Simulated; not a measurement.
# Ba2CaCrO6, PBE: a self-consistent calculation at fixed positions

Program: an electronic-structure code (development build), plane waves with its own PAW datasets. The cell is a known structure type with other elements put in, then strained and with its atoms displaced. It was generated, and needn't be a real material.

## Input

Lengths are in Å, energies in eV and positions fractional. Keys for the starting density, mixing and convergence are left out.

```yaml
crystal:
  lattice:
    - [-0.010525, 4.250457, 4.247472]
    - [4.289034, -0.055927, 4.292873]
    - [4.242423, 4.249247, -0.009315]
  atoms:
    - { symbol: Ba, position: [0.235325, 0.258692, 0.266843] }
    - { symbol: Ba, position: [0.774674, 0.734937, 0.753978] }
    - { symbol: Ca, position: [0.993752, 0.003558, 0.975717] }
    - { symbol: Cr, position: [0.500902, 0.481616, 0.534806] }
    - { symbol: O, position: [0.719197, 0.260495, 0.306908] }
    - { symbol: O, position: [0.251644, 0.729079, 0.292363] }
    - { symbol: O, position: [0.268077, 0.750639, 0.727106] }
    - { symbol: O, position: [0.717999, 0.288113, 0.706619] }
    - { symbol: O, position: [0.249398, 0.290553, 0.745429] }
    - { symbol: O, position: [0.740888, 0.714024, 0.286621] }
kpoints:
  mp_grid: { grid: [4, 4, 4], shift: [0.0, 0.5, 0.5] }
magnetization:
  spin_polarized: false
scf:
  occupations: { method: fermi_dirac }
  lower_state_search: "off"
hamiltonian:
  pseudopotentials: { kind: paw }
  xc: pbe
basis:
  ecutwfc: 420
```

## Result

- Free energy: -20506.5327 eV per cell, -2050.6533 eV per atom (its zero depends on the PAW datasets)
- Energy extrapolated to zero smearing: -20506.4853 eV per cell
- Valence electrons: 80
- k-points at the start of the run: 32
- Spin: not polarised

Electrons near each atom are the smooth valence density's integral over a sphere (radii in Å: Ba 1.40, Ca 1.40, Cr 1.40, O 0.95). The spheres may overlap, only waves up to 11 Å⁻¹ are summed, and the values aren't ionic charges.

| Atom | Electrons |
|---|---|
| Ba 1 | 7.33 |
| Ba 2 | 7.33 |
| Ca 3 | 8.70 |
| Cr 4 | 14.78 |
| O 5 | 5.57 |
| O 6 | 5.53 |
| O 7 | 5.61 |
| O 8 | 5.72 |
| O 9 | 5.60 |
| O 10 | 5.56 |

Long-wave Fourier components of the smooth valence density, as its integral over the cell times exp(-iG·r), in electrons:

| h k l | d, Å | Re | Im |
|---|---|---|---|
| 0 1 0 | 4.993 | -9.75 | -1.15 |
| 1 0 0 | 4.923 | -5.41 | 0.01 |
| 0 0 1 | 4.921 | -11.3 | 3.95 |
| 1 1 1 | 4.907 | -8.97 | 2.63 |
| 1 0 1 | 4.277 | 18.0 | -2.41 |
| 1 1 0 | 4.274 | 17.7 | 1.77 |
| 0 1 1 | 4.271 | 17.8 | 0.01 |
| 0 1 -1 | 3.043 | 13.5 | 3.00 |
| 1 -1 0 | 3.042 | 13.1 | -2.71 |
| 1 2 1 | 3.034 | 13.5 | 2.50 |
| 1 0 -1 | 3.009 | 13.1 | -0.06 |
| 2 1 1 | 3.005 | 12.9 | -1.88 |
| 1 1 2 | 3.002 | 13.4 | -2.42 |
| 1 -1 1 | 2.599 | -0.01 | 4.55 |

This state isn't known to be the ground state.
